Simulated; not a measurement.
# Au4P6, PBE: a self-consistent calculation at fixed positions

Program: an electronic-structure code (development build), plane waves with its own PAW datasets. The cell is strained, with displaced atoms. It was generated, and needn't be a real material.

## Input

Lengths are in Å, energies in eV and positions fractional. Keys for the starting density, mixing and convergence are left out.

```yaml
crystal:
  lattice:
    - [6.024744, 0.163192, 0.080001]
    - [2.811423, -7.384892, -0.060265]
    - [1.45473, -0.020555, -4.556319]
  atoms:
    - { symbol: Au, position: [0.113356, 0.798823, 0.021977] }
    - { symbol: Au, position: [0.884841, 0.247373, 0.977272] }
    - { symbol: Au, position: [0.50926, 0.505507, 0.505069] }
    - { symbol: Au, position: [0.997588, 0.510524, 0.490457] }
    - { symbol: P, position: [0.70094, 0.010902, 0.525095] }
    - { symbol: P, position: [0.344577, 0.971228, 0.480374] }
    - { symbol: P, position: [0.548136, 0.227924, 0.834619] }
    - { symbol: P, position: [0.198183, 0.250312, 0.167512] }
    - { symbol: P, position: [0.447095, 0.741685, 0.183747] }
    - { symbol: P, position: [0.817088, 0.744669, 0.854461] }
kpoints:
  mp_grid: { grid: [4, 3, 4], shift: [0.5, 0.0, 0.0] }
magnetization:
  spin_polarized: false
scf:
  occupations: { method: fermi_dirac, width: 0.1254 }
  lower_state_search: "off"
hamiltonian:
  pseudopotentials: { kind: paw }
  xc: pbe
basis:
  ecutwfc: 420
```

## Result

- Free energy: -57131.6884 eV per cell, -5713.1688 eV per atom (its zero depends on the PAW datasets)
- Energy extrapolated to zero smearing: -57131.6697 eV per cell
- Valence electrons: 106
- k-points at the start of the run: 24
- Spin: not polarised

Electrons near each atom are the smooth valence density's integral over a sphere (radii in Å: Au 1.40, P 1.39). The spheres may overlap, only waves up to 11 Å⁻¹ are summed, and the values aren't ionic charges.

| Atom | Electrons |
|---|---|
| Au 1 | 17.99 |
| Au 2 | 17.91 |
| Au 3 | 17.89 |
| Au 4 | 17.82 |
| P 5 | 4.48 |
| P 6 | 4.42 |
| P 7 | 4.87 |
| P 8 | 4.67 |
| P 9 | 5.02 |
| P 10 | 4.63 |

Long-wave Fourier components of the smooth valence density, as the integral over the cell of the density times exp(-iG·r), in electrons:

| h k l | d, Å | Re | Im |
|---|---|---|---|
| 0 1 0 | 7.456 | -20.8 | 1.42 |
| 1 0 0 | 5.480 | 17.2 | 1.54 |
| 1 1 0 | 5.266 | 17.5 | -3.48 |
| 0 0 1 | 4.574 | -0.15 | -0.64 |
| 1 0 1 | 4.094 | 13.4 | -1.94 |
| 1 1 1 | 4.052 | 16.9 | -1.33 |
| 0 1 1 | 3.945 | 31.9 | -2.03 |
| 1 -1 0 | 3.878 | -14.4 | -3.27 |
| 0 1 -1 | 3.855 | 23.1 | -2.65 |
| 0 2 0 | 3.728 | -2.66 | 4.10 |
| 1 2 0 | 3.656 | -11.0 | 4.96 |
| 1 -1 1 | 3.255 | -8.37 | -1.17 |
| 1 2 1 | 3.192 | -4.11 | 1.52 |
| 1 0 -1 | 3.123 | 25.4 | 0.05 |

This state isn't known to be the ground state.
